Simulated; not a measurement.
# Ca3Li2Pb3, a composed functional: a self-consistent calculation at fixed positions

Program: an electronic-structure code (development build), plane waves with its own PAW datasets. The cell is a crystal's, with a point defect. It was generated, and needn't be a real material.

## Input

Lengths are in Å, energies in eV and positions fractional. Keys for the starting density, mixing and convergence are left out.

```yaml
crystal:
  lattice:
    - [2.545286, 4.361123, 0.100476]
    - [-2.526481, 4.350267, 0.023846]
    - [0.170722, 0.15991, 11.066101]
  atoms:
    - { symbol: Ca, position: [0.008234, 0.005143, 0.340393] }
    - { symbol: Ca, position: [0.991318, 0.98607, 0.664907] }
    - { symbol: Ca, position: [0.014849, 0.992611, 0.995168] }
    - { symbol: Li, position: [0.677478, 0.670801, 0.796073] }
    - { symbol: Li, position: [0.307322, 0.345984, 0.498918] }
    - { symbol: Pb, position: [0.314052, 0.347198, 0.147742] }
    - { symbol: Pb, position: [0.339046, 0.327014, 0.850061] }
    - { symbol: Pb, position: [0.6873, 0.659855, 0.49851] }
kpoints:
  mp_grid: { grid: [4, 4, 2], shift: [0.5, 0.5, 0.5] }
magnetization:
  spin_polarized: false
scf:
  occupations: { method: fermi_dirac, width: 0.019 }
  lower_state_search: "off"
hamiltonian:
  pseudopotentials: { kind: paw }
  xc: { exchange: r2scan, correlation: pbesol }
basis:
  ecutwfc: 500
```

## Result

- Free energy: -41696.2693 eV per cell, -5212.0337 eV per atom (its zero depends on the PAW datasets)
- Energy extrapolated to zero smearing: -41696.2630 eV per cell
- Valence electrons: 78
- k-points at the start of the run: 16
- Spin: not polarised

Electrons near each atom are the smooth valence density's integral over a sphere (radii in Å: Ca 1.40, Li 1.40, Pb 1.40). The spheres may overlap, only waves up to 11 Å⁻¹ are summed, and the values aren't ionic charges.

| Atom | Electrons |
|---|---|
| Ca 1 | 8.31 |
| Ca 2 | 8.34 |
| Ca 3 | 8.35 |
| Li 4 | 2.58 |
| Li 5 | 2.60 |
| Pb 6 | 12.02 |
| Pb 7 | 12.13 |
| Pb 8 | 12.16 |

Long-wave Fourier components of the smooth valence density, as its integral over the cell times exp(-iG·r), in electrons:

| h k l | d, Å | Re | Im |
|---|---|---|---|
| 0 0 1 | 11.059 | -0.03 | 3.15 |
| 0 0 2 | 5.529 | 5.95 | 2.28 |
| 1 0 0 | 4.388 | 6.22 | -9.27 |
| 0 1 0 | 4.375 | 2.89 | -7.78 |
| 1 1 0 | 4.354 | 2.28 | 9.02 |
| 1 0 1 | 4.137 | -4.32 | -19.3 |
| 1 1 1 | 4.092 | 0.25 | 14.6 |
| 0 1 -1 | 4.085 | 1.65 | -16.0 |
| 0 1 1 | 4.051 | -1.92 | -15.5 |
| 1 0 -1 | 4.023 | 1.38 | -15.7 |
| 1 1 -1 | 4.013 | 0.23 | 15.7 |
| 0 0 3 | 3.686 | -10.9 | -1.99 |
| 1 0 2 | 3.508 | -1.40 | 7.51 |
| 1 1 2 | 3.470 | 0.24 | -8.84 |

This state isn't known to be the ground state.
